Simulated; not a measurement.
# Ga4Cl4Sb4, r2SCAN: a self-consistent calculation at fixed positions

Program: an electronic-structure code (development build), plane waves with its own PAW datasets. The cell is a known structure type with other elements put in, at an estimated volume. It was generated, and needn't be a real material.

## Input

Lengths are in Å, energies in eV and positions fractional. Keys for the starting density, mixing and convergence are left out.

```yaml
crystal:
  lattice:
    - [5.737449, 0.0, 0.0]
    - [0.0, 14.182832, 0.0]
    - [0.0, 0.0, 4.002096]
  atoms:
    - { symbol: Ga, position: [0.0208, 0.3135, 0.0] }
    - { symbol: Ga, position: [0.9792, 0.6865, 0.0] }
    - { symbol: Ga, position: [0.5208, 0.1865, 0.5] }
    - { symbol: Ga, position: [0.4792, 0.8135, 0.5] }
    - { symbol: Cl, position: [0.2636, 0.428, 0.0] }
    - { symbol: Cl, position: [0.7364, 0.572, 0.0] }
    - { symbol: Cl, position: [0.7636, 0.072, 0.5] }
    - { symbol: Cl, position: [0.2364, 0.928, 0.5] }
    - { symbol: Sb, position: [0.245, 0.1563, 0.0] }
    - { symbol: Sb, position: [0.755, 0.8437, 0.0] }
    - { symbol: Sb, position: [0.745, 0.3437, 0.5] }
    - { symbol: Sb, position: [0.255, 0.6563, 0.5] }
kpoints:
  mp_grid: { grid: [3, 2, 5], shift: [0.5, 0.5, 0.0] }
magnetization:
  spin_polarized: false
scf:
  occupations: { method: fermi_dirac }
  lower_state_search: "off"
hamiltonian:
  pseudopotentials: { kind: paw }
  xc: r2scan
basis:
  ecutwfc: 500
```

## Result

- Free energy: -45495.7228 eV per cell, -3791.3102 eV per atom (its zero depends on the PAW datasets)
- Energy extrapolated to zero smearing: -45495.5309 eV per cell
- Valence electrons: 140
- k-points at the start of the run: 6
- Spin: not polarised

Electrons near each atom are the smooth valence density's integral over a sphere (radii in Å: Ga 1.40, Cl 1.28, Sb 1.40). The spheres may overlap, only waves up to 11 Å⁻¹ are summed, and the values aren't ionic charges.

| Atom | Electrons |
|---|---|
| Ga 1 | 12.33 |
| Ga 2 | 12.33 |
| Ga 3 | 12.33 |
| Ga 4 | 12.33 |
| Cl 5 | 6.25 |
| Cl 6 | 6.25 |
| Cl 7 | 6.25 |
| Cl 8 | 6.25 |
| Sb 9 | 13.16 |
| Sb 10 | 13.16 |
| Sb 11 | 13.16 |
| Sb 12 | 13.16 |

Long-wave Fourier components of the smooth valence density, as its integral over the cell times exp(-iG·r), in electrons:

| h k l | d, Å | Re | Im |
|---|---|---|---|
| 0 2 0 | 7.091 | -38.4 | 0.00 |
| 1 1 0 | 5.319 | -14.8 | 0.00 |
| 1 -1 0 | 5.319 | -14.8 | 0.00 |
| 1 2 0 | 4.460 | -22.1 | 0.00 |
| 1 -2 0 | 4.460 | 22.1 | 0.00 |
| 0 1 1 | 3.852 | -8.85 | 0.00 |
| 0 1 -1 | 3.852 | -8.85 | 0.00 |
| 1 3 0 | 3.649 | 35.7 | 0.00 |
| 1 -3 0 | 3.649 | 35.7 | 0.00 |
| 0 4 0 | 3.546 | -33.1 | 0.00 |
| 1 0 1 | 3.282 | 37.6 | 0.00 |
| 1 0 -1 | 3.282 | 37.6 | 0.00 |
| 1 1 1 | 3.198 | -42.1 | 0.00 |
| 1 1 -1 | 3.198 | -42.1 | 0.00 |

This state isn't known to be the ground state.
